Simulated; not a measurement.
# F8Sr2Ba2, r2SCAN: a self-consistent calculation at fixed positions

Program: an electronic-structure code (development build), plane waves with its own PAW datasets. The cell is a known structure type with other elements put in, then strained and with its atoms displaced. It was generated, and needn't be a real material.

## Input

Lengths are in Å, energies in eV and positions fractional. Keys for the starting density, mixing and convergence are left out.

```yaml
crystal:
  lattice:
    - [-6.24058, 0.01539, 0.045529]
    - [-0.033089, -0.040306, 4.470848]
    - [-0.036162, 7.789964, 2.164731]
  atoms:
    - { symbol: F, position: [0.991181, 0.077858, 0.829486] }
    - { symbol: F, position: [0.490183, 0.918138, 0.156652] }
    - { symbol: F, position: [0.265953, 0.662978, 0.660143] }
    - { symbol: F, position: [0.784945, 0.319999, 0.343328] }
    - { symbol: Sr, position: [0.998963, 0.604988, 0.823552] }
    - { symbol: Sr, position: [0.498657, 0.396687, 0.17373] }
    - { symbol: Ba, position: [0.545611, 0.140893, 0.697024] }
    - { symbol: Ba, position: [0.043296, 0.861803, 0.301957] }
    - { symbol: F, position: [0.798016, 0.689649, 0.613312] }
    - { symbol: F, position: [0.310289, 0.3056, 0.397919] }
    - { symbol: F, position: [0.162591, 0.461532, 0.06801] }
    - { symbol: F, position: [0.671224, 0.525102, 0.933845] }
kpoints:
  mp_grid: { grid: [3, 4, 3], shift: [0.5, 0.5, 0.0] }
magnetization:
  spin_polarized: false
scf:
  occupations: { method: gaussian, width: 0.0236 }
  lower_state_search: "off"
hamiltonian:
  pseudopotentials: { kind: paw }
  xc: r2scan
basis:
  ecutwfc: 500
```

## Result

- Free energy: -25539.8295 eV per cell, -2128.3191 eV per atom (its zero depends on the PAW datasets)
- Energy extrapolated to zero smearing: -25539.8295 eV per cell
- Valence electrons: 96
- k-points at the start of the run: 18
- Spin: not polarised

Electrons near each atom are the smooth valence density's integral over a sphere (radii in Å: F 0.96, Sr 1.40, Ba 1.40). The spheres may overlap, only waves up to 11 Å⁻¹ are summed, and the values aren't ionic charges.

| Atom | Electrons |
|---|---|
| F 1 | 6.77 |
| F 2 | 6.77 |
| F 3 | 6.76 |
| F 4 | 6.74 |
| Sr 5 | 8.66 |
| Sr 6 | 8.53 |
| Ba 7 | 7.26 |
| Ba 8 | 7.26 |
| F 9 | 6.78 |
| F 10 | 6.77 |
| F 11 | 6.79 |
| F 12 | 6.80 |

Long-wave Fourier components of the smooth valence density, as its integral over the cell times exp(-iG·r), in electrons:

| h k l | d, Å | Re | Im |
|---|---|---|---|
| 0 0 1 | 7.809 | 3.96 | 0.78 |
| 1 0 0 | 6.240 | 0.68 | 0.27 |
| 1 0 1 | 4.887 | -5.83 | 11.1 |
| 1 0 -1 | 4.863 | 5.29 | -10.8 |
| 0 1 0 | 4.318 | -15.4 | -0.80 |
| 0 1 1 | 4.277 | -17.6 | -0.08 |
| 0 0 2 | 3.905 | -15.0 | -0.84 |
| 1 1 0 | 3.572 | -0.25 | 8.72 |
| 1 1 1 | 3.554 | -0.76 | -7.73 |
| 1 -1 0 | 3.530 | -0.15 | -8.25 |
| 1 -1 -1 | 3.502 | -1.35 | 6.08 |
| 0 1 -1 | 3.422 | 6.98 | 0.87 |
| 0 1 2 | 3.361 | 4.03 | -0.44 |
| 1 0 2 | 3.318 | -8.34 | 17.0 |

This state isn't known to be the ground state.
